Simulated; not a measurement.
# Lu3SiGaAlMn3, PBE: a self-consistent calculation at fixed positions

Program: an electronic-structure code (development build), plane waves with its own PAW datasets. The cell is a crystal's, with a point defect. It was generated, and needn't be a real material.

## Input

Lengths are in Å, energies in eV and positions fractional. Keys for the starting density, mixing and convergence are left out.

```yaml
crystal:
  lattice:
    - [3.429372, 5.912301, -0.022097]
    - [-3.384544, 5.88642, -0.010298]
    - [-0.007201, -0.011414, 4.15531]
  atoms:
    - { symbol: Lu, position: [0.57554, 0.429004, 0.517392] }
    - { symbol: Lu, position: [0.437006, 0.01516, 0.481663] }
    - { symbol: Lu, position: [0.011492, 0.550059, 0.48116] }
    - { symbol: Si, position: [0.011891, 0.982092, 0.462361] }
    - { symbol: Ga, position: [0.322336, 0.327264, 0.00102] }
    - { symbol: Al, position: [0.683353, 0.644353, 0.980477] }
    - { symbol: Mn, position: [0.258594, 0.756759, 0.987308] }
    - { symbol: Mn, position: [0.742993, 0.019194, 0.033825] }
    - { symbol: Mn, position: [0.997775, 0.232068, 0.983101] }
kpoints:
  mp_grid: { grid: [3, 3, 4], shift: [0.5, 0.5, 0.0] }
magnetization:
  spin_polarized: false
scf:
  occupations: { method: fermi_dirac }
  lower_state_search: "off"
hamiltonian:
  pseudopotentials: { kind: paw }
  xc: pbe
basis:
  ecutwfc: 420
```

## Result

- Free energy: -60850.0779 eV per cell, -6761.1198 eV per atom (its zero depends on the PAW datasets)
- Energy extrapolated to zero smearing: -60849.8038 eV per cell
- Valence electrons: 140
- k-points at the start of the run: 19
- Spin: not polarised

Electrons near each atom are the smooth valence density's integral over a sphere (radii in Å: Lu 1.40, Si 1.40, Ga 1.40, Al 1.40, Mn 1.40). The spheres may overlap, only waves up to 11 Å⁻¹ are summed, and the values aren't ionic charges.

| Atom | Electrons |
|---|---|
| Lu 1 | 22.94 |
| Lu 2 | 22.94 |
| Lu 3 | 22.95 |
| Si 4 | 3.33 |
| Ga 5 | 12.38 |
| Al 6 | 2.35 |
| Mn 7 | 14.33 |
| Mn 8 | 14.39 |
| Mn 9 | 14.43 |

Long-wave Fourier components of the smooth valence density, as its integral over the cell times exp(-iG·r), in electrons:

| h k l | d, Å | Re | Im |
|---|---|---|---|
| 1 0 0 | 5.920 | -9.00 | -8.65 |
| 1 1 0 | 5.899 | -8.37 | 7.65 |
| 0 1 0 | 5.881 | -7.40 | -14.8 |
| 0 0 1 | 4.155 | -13.5 | -3.24 |
| 2 1 0 | 3.417 | -17.9 | 8.64 |
| 1 0 -1 | 3.410 | 17.7 | -6.77 |
| 1 -1 0 | 3.407 | -22.9 | -5.61 |
| 1 1 -1 | 3.406 | 17.7 | -1.67 |
| 1 2 0 | 3.395 | -16.0 | -1.79 |
| 0 1 1 | 3.394 | 22.9 | -9.83 |
| 0 1 -1 | 3.393 | 20.5 | -0.89 |
| 1 0 1 | 3.392 | 20.0 | -9.06 |
| 1 1 1 | 3.388 | 25.9 | 11.4 |
| 2 0 0 | 2.960 | 23.7 | 2.94 |

This state isn't known to be the ground state.
